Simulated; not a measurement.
# As4Si6, a composed functional: a self-consistent calculation at fixed positions

Program: an electronic-structure code (development build), plane waves with its own PAW datasets. The cell is a known structure type with other elements put in, at an estimated volume. It was generated, and needn't be a real material.

## Input

Lengths are in Å, energies in eV and positions fractional. Keys for the starting density, mixing and convergence are left out.

```yaml
crystal:
  lattice:
    - [5.784474, 0.0, 0.0]
    - [2.892237, -7.122806, 0.0]
    - [1.45482, 0.0, -4.375896]
  atoms:
    - { symbol: As, position: [0.1086, 0.7828, 0.0] }
    - { symbol: As, position: [0.8914, 0.2172, 0.0] }
    - { symbol: As, position: [0.5, 0.5, 0.5] }
    - { symbol: As, position: [0.0, 0.5, 0.5] }
    - { symbol: Si, position: [0.6848, 0.0, 0.526] }
    - { symbol: Si, position: [0.3152, 0.0, 0.474] }
    - { symbol: Si, position: [0.5526, 0.2422, 0.8188] }
    - { symbol: Si, position: [0.2052, 0.2422, 0.1812] }
    - { symbol: Si, position: [0.4474, 0.7578, 0.1812] }
    - { symbol: Si, position: [0.7948, 0.7578, 0.8188] }
kpoints:
  mp_grid: { grid: [4, 3, 4], shift: [0.0, 0.5, 0.5] }
magnetization:
  spin_polarized: false
scf:
  occupations: { method: methfessel_paxton, width: 0.1955 }
  lower_state_search: "off"
hamiltonian:
  pseudopotentials: { kind: paw }
  xc:
    exchange: { pbe: { weight: 1.0, kappa: 0.707, mu: 0.1285 } }
    correlation: pbe
basis:
  ecutwfc: 420
```

## Result

- Free energy: -22949.9872 eV per cell, -2294.9987 eV per atom (its zero depends on the PAW datasets)
- Energy extrapolated to zero smearing: -22949.9853 eV per cell
- Valence electrons: 84
- k-points at the start of the run: 24
- Spin: not polarised

Electrons near each atom are the smooth valence density's integral over a sphere (radii in Å: As 1.40, Si 1.40). The spheres may overlap, only waves up to 11 Å⁻¹ are summed, and the values aren't ionic charges.

| Atom | Electrons |
|---|---|
| As 1 | 14.14 |
| As 2 | 14.14 |
| As 3 | 14.13 |
| As 4 | 14.13 |
| Si 5 | 3.74 |
| Si 6 | 3.74 |
| Si 7 | 3.87 |
| Si 8 | 3.86 |
| Si 9 | 3.87 |
| Si 10 | 3.86 |

Long-wave Fourier components of the smooth valence density, as its integral over the cell times exp(-iG·r), in electrons:

| h k l | d, Å | Re | Im |
|---|---|---|---|
| 0 1 0 | 7.123 | -14.9 | 0.00 |
| 1 0 0 | 5.122 | 14.3 | 0.00 |
| 1 1 0 | 5.122 | 14.3 | 0.00 |
| 0 0 1 | 4.376 | -0.68 | 0.00 |
| 1 0 1 | 3.951 | 13.5 | 0.00 |
| 1 1 1 | 3.951 | 13.5 | 0.00 |
| 0 1 1 | 3.728 | 24.0 | 0.00 |
| 0 1 -1 | 3.728 | 24.0 | 0.00 |
| 1 2 0 | 3.591 | -9.61 | 0.00 |
| 1 -1 0 | 3.591 | -9.61 | 0.00 |
| 0 2 0 | 3.561 | -1.18 | 0.00 |
| 1 2 1 | 3.108 | -5.83 | 0.00 |
| 1 -1 1 | 3.108 | -5.83 | 0.00 |
| 1 0 -1 | 2.928 | 18.2 | 0.00 |

This state isn't known to be the ground state.
